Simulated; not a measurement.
# SnPNCH8, a composed functional: a self-consistent calculation at fixed positions

Program: an electronic-structure code (development build), plane waves with its own PAW datasets. The system is an isolated atom, molecule or cluster in a periodic box.

## Input

Lengths are in Å, energies in eV and positions fractional. Keys for the starting density, mixing and convergence are left out.

```yaml
crystal:
  lattice:
    - [11.698305, 0.0, 0.0]
    - [0.0, 14.570333, 0.0]
    - [0.0, 0.0, 11.649792]
  atoms:
    - { symbol: Sn, position: [0.541414196, 0.533100131, 0.546145019] }
    - { symbol: P, position: [0.472656292, 0.66546805, 0.434646917] }
    - { symbol: "N", position: [0.610251618, 0.433246906, 0.441189143] }
    - { symbol: C, position: [0.563699593, 0.347820549, 0.48385136] }
    - { symbol: H, position: [0.639577599, 0.573915799, 0.638076716] }
    - { symbol: H, position: [0.427435448, 0.49321636, 0.626605518] }
    - { symbol: H, position: [0.360422401, 0.628282076, 0.399779444] }
    - { symbol: H, position: [0.42448747, 0.710622187, 0.52077139] }
    - { symbol: H, position: [0.56979085, 0.442930422, 0.361923284] }
    - { symbol: H, position: [0.608990667, 0.289377813, 0.420791621] }
    - { symbol: H, position: [0.469166549, 0.33809339, 0.466486822] }
    - { symbol: H, position: [0.603692334, 0.32830344, 0.569388647] }
kpoints:
  mp_grid: { grid: [1, 1, 1], shift: [0, 0, 0] }
magnetization:
  spin_polarized: false
scf:
  occupations: { method: fixed }
hamiltonian:
  pseudopotentials: { kind: paw }
  xc:
    exchange: pbe
    correlation: pbe
    exx: { coeff: 0.442, omega: 0.15 }
basis:
  ecutwfc: 420
```

## Result

- Free energy: -7549.3840 eV per cell, -629.1153 eV per atom (its zero depends on the PAW datasets)
- Valence electrons: 36
- k-points at the start of the run: 1
- Spin: not polarised

Electrons near each atom are the smooth valence density's integral over a sphere (radii in Å: Sn 1.40, P 1.39, N 1.02, C 1.06, H 0.66). The spheres may overlap, only waves up to 11 Å⁻¹ are summed, and the values aren't ionic charges.

| Atom | Electrons |
|---|---|
| Sn 1 | 12.59 |
| P 2 | 4.95 |
| N 3 | 5.31 |
| C 4 | 4.51 |
| H 5 | 0.68 |
| H 6 | 0.66 |
| H 7 | 0.70 |
| H 8 | 0.81 |
| H 9 | 0.93 |
| H 10 | 0.74 |
| H 11 | 0.84 |
| H 12 | 0.83 |

Long-wave Fourier components of the smooth valence density, as its integral over the cell times exp(-iG·r), in electrons:

| h k l | d, Å | Re | Im |
|---|---|---|---|
| 0 1 0 | 14.570 | -27.4 | 0.84 |
| 1 0 0 | 11.698 | -31.1 | 7.90 |
| 0 0 1 | 11.650 | -31.8 | -0.23 |
| 1 1 0 | 9.122 | 27.7 | -8.06 |
| 1 -1 0 | 9.122 | 19.6 | -5.76 |
| 0 1 1 | 9.099 | 23.5 | -1.60 |
| 0 1 -1 | 9.099 | 24.9 | 0.90 |
| 1 0 1 | 8.255 | 27.4 | -7.21 |
| 1 0 -1 | 8.255 | 27.8 | -7.01 |
| 0 2 0 | 7.285 | 10.9 | -1.20 |
| 1 1 1 | 7.182 | -24.1 | 6.64 |
| 1 1 -1 | 7.182 | -25.4 | 7.23 |
| 1 -1 1 | 7.182 | -17.6 | 8.56 |
| 1 -1 -1 | 7.182 | -17.0 | 2.46 |

This state isn't known to be the ground state.
